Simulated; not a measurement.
# SN2COH6, PBE: a self-consistent calculation at fixed positions

Program: an electronic-structure code (development build), plane waves with its own PAW datasets. The system is an isolated atom, molecule or cluster in a periodic box.

## Input

Lengths are in Å, energies in eV and positions fractional. Keys for the starting density, mixing and convergence are left out.

```yaml
crystal:
  lattice:
    - [16.906097, 0.0, 0.0]
    - [0.0, 14.169903, 0.0]
    - [0.0, 0.0, 14.332901]
  atoms:
    - { symbol: S, position: [0.524045849, 0.582799393, 0.458049374] }
    - { symbol: "N", position: [0.610782604, 0.524324488, 0.462030343] }
    - { symbol: C, position: [0.465566211, 0.499221257, 0.511691196] }
    - { symbol: "N", position: [0.377517674, 0.529212747, 0.497934934] }
    - { symbol: O, position: [0.358531902, 0.488030593, 0.413798223] }
    - { symbol: H, position: [0.602286848, 0.46052542, 0.430828053] }
    - { symbol: H, position: [0.650321892, 0.552557099, 0.41245606] }
    - { symbol: H, position: [0.47235292, 0.49818718, 0.58754394] }
    - { symbol: H, position: [0.474513089, 0.427288778, 0.486459271] }
    - { symbol: H, position: [0.349678108, 0.483797284, 0.542022619] }
    - { symbol: H, position: [0.354201687, 0.417200607, 0.415536785] }
kpoints:
  mp_grid: { grid: [1, 1, 1], shift: [0.0, 0.0, 0.0] }
magnetization:
  spin_polarized: false
scf:
  occupations: { method: fermi_dirac }
  lower_state_search: "off"
hamiltonian:
  pseudopotentials: { kind: paw }
  xc: pbe
basis:
  ecutwfc: 420
```

## Result

- Free energy: -2580.9295 eV per cell, -234.6300 eV per atom (its zero depends on the PAW datasets)
- Energy extrapolated to zero smearing: -2580.9295 eV per cell
- Valence electrons: 32
- k-points at the start of the run: 1
- Spin: not polarised

Electrons near each atom are the smooth valence density's integral over a sphere (radii in Å: S 1.32, N 1.02, C 1.06, O 0.95, H 0.66). The spheres may overlap, only waves up to 11 Å⁻¹ are summed, and the values aren't ionic charges.

| Atom | Electrons |
|---|---|
| S 1 | 6.01 |
| N 2 | 5.38 |
| C 3 | 4.57 |
| N 4 | 5.45 |
| O 5 | 5.96 |
| H 6 | 0.97 |
| H 7 | 0.90 |
| H 8 | 0.88 |
| H 9 | 0.88 |
| H 10 | 0.99 |
| H 11 | 0.96 |

Long-wave Fourier components of the smooth valence density, as its integral over the cell times exp(-iG·r), in electrons:

| h k l | d, Å | Re | Im |
|---|---|---|---|
| 1 0 0 | 16.906 | -25.2 | -5.38 |
| 0 0 1 | 14.333 | -29.5 | -6.23 |
| 0 1 0 | 14.170 | -30.0 | 3.39 |
| 1 0 1 | 10.933 | 22.3 | 9.10 |
| 1 0 -1 | 10.933 | 24.3 | 0.36 |
| 1 1 0 | 10.860 | 22.4 | 2.22 |
| 1 -1 0 | 10.860 | 24.6 | 8.42 |
| 0 1 1 | 10.077 | 28.2 | 2.56 |
| 0 1 -1 | 10.077 | 27.1 | -9.04 |
| 1 1 1 | 8.656 | -20.4 | -5.20 |
| 1 1 -1 | 8.656 | -21.2 | 1.69 |
| 1 -1 1 | 8.656 | -21.1 | -12.2 |
| 1 -1 -1 | 8.656 | -24.3 | -3.03 |
| 2 0 0 | 8.453 | 9.60 | 6.25 |

This state isn't known to be the ground state.
